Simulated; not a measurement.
# Rb4Cl12V4, a composed functional: a self-consistent calculation at fixed positions

Program: an electronic-structure code (development build), plane waves with its own PAW datasets. The cell is a slab in vacuum. It was generated, and needn't be a real material.

## Input

Lengths are in Å, energies in eV and positions fractional. Keys for the starting density, mixing and convergence are left out.

```yaml
crystal:
  lattice:
    - [7.015393, 0.0, 0.0]
    - [0.092688, -5.906315, 0.0]
    - [0.0, 0.0, 20.565356]
  atoms:
    - { symbol: Rb, position: [0.858411, 0.717096, 0.26712] }
    - { symbol: Rb, position: [0.325665, 0.749801, 0.557209] }
    - { symbol: Rb, position: [0.374438, 0.23729, 0.172151] }
    - { symbol: Rb, position: [0.842199, 0.281418, 0.474138] }
    - { symbol: Cl, position: [0.855433, 0.289782, 0.175571] }
    - { symbol: Cl, position: [0.336048, 0.267347, 0.460275] }
    - { symbol: Cl, position: [0.624697, 0.757827, 0.120615] }
    - { symbol: Cl, position: [0.08241, 0.759845, 0.419217] }
    - { symbol: Cl, position: [0.626173, 0.228989, 0.015203] }
    - { symbol: Cl, position: [0.107262, 0.24892, 0.323912] }
    - { symbol: Cl, position: [0.350842, 0.740272, 0.276012] }
    - { symbol: Cl, position: [0.82718, 0.742784, 0.561845] }
    - { symbol: Cl, position: [0.117052, 0.296965, 0.02676] }
    - { symbol: Cl, position: [0.622354, 0.267135, 0.31827] }
    - { symbol: Cl, position: [0.100713, 0.76415, 0.112778] }
    - { symbol: Cl, position: [0.59035, 0.763854, 0.424839] }
    - { symbol: V, position: [0.878635, 0.972837, 0.069059] }
    - { symbol: V, position: [0.370614, 0.985603, 0.373806] }
    - { symbol: V, position: [0.868142, 0.51882, 0.067798] }
    - { symbol: V, position: [0.329079, 0.504416, 0.35266] }
kpoints:
  mp_grid: { grid: [3, 3, 1], shift: [0.0, 0.0, 0.0] }
magnetization:
  spin_polarized: false
scf:
  occupations: { method: fermi_dirac }
  lower_state_search: "off"
hamiltonian:
  pseudopotentials: { kind: paw }
  xc: { exchange: r2scan, correlation: pbe }
basis:
  ecutwfc: 500
```

## Result

- Free energy: -37809.1807 eV per cell, -1890.4590 eV per atom (its zero depends on the PAW datasets)
- Energy extrapolated to zero smearing: -37808.8252 eV per cell
- Valence electrons: 172
- k-points at the start of the run: 5
- Spin: not polarised

Electrons near each atom are the smooth valence density's integral over a sphere (radii in Å: Rb 1.40, Cl 1.28, V 1.40). The spheres may overlap, only waves up to 11 Å⁻¹ are summed, and the values aren't ionic charges.

| Atom | Electrons |
|---|---|
| Rb 1 | 7.46 |
| Rb 2 | 7.45 |
| Rb 3 | 7.45 |
| Rb 4 | 7.46 |
| Cl 5 | 6.26 |
| Cl 6 | 6.30 |
| Cl 7 | 6.30 |
| Cl 8 | 6.25 |
| Cl 9 | 6.22 |
| Cl 10 | 6.33 |
| Cl 11 | 6.43 |
| Cl 12 | 6.23 |
| Cl 13 | 6.27 |
| Cl 14 | 6.26 |
| Cl 15 | 6.40 |
| Cl 16 | 6.31 |
| V 17 | 11.99 |
| V 18 | 12.01 |
| V 19 | 11.96 |
| V 20 | 12.26 |

Long-wave Fourier components of the smooth valence density, as its integral over the cell times exp(-iG·r), in electrons:

| h k l | d, Å | Re | Im |
|---|---|---|---|
| 0 0 1 | 20.565 | -12.4 | -86.9 |
| 0 0 2 | 10.283 | 27.6 | -2.22 |
| 1 0 0 | 7.014 | 4.26 | 0.24 |
| 0 0 3 | 6.855 | 15.2 | -39.8 |
| 1 0 1 | 6.639 | 16.6 | 29.6 |
| 1 0 -1 | 6.639 | 28.8 | 24.6 |
| 0 1 0 | 5.906 | -5.02 | 5.33 |
| 1 0 2 | 5.795 | 42.4 | -11.8 |
| 1 0 -2 | 5.795 | -17.9 | 36.8 |
| 0 1 1 | 5.677 | -2.40 | -9.52 |
| 0 1 -1 | 5.677 | 2.39 | -16.8 |
| 0 0 4 | 5.141 | -15.6 | -34.1 |
| 0 1 2 | 5.122 | 12.0 | -0.57 |
| 0 1 -2 | 5.122 | -5.96 | -0.61 |

This state isn't known to be the ground state.
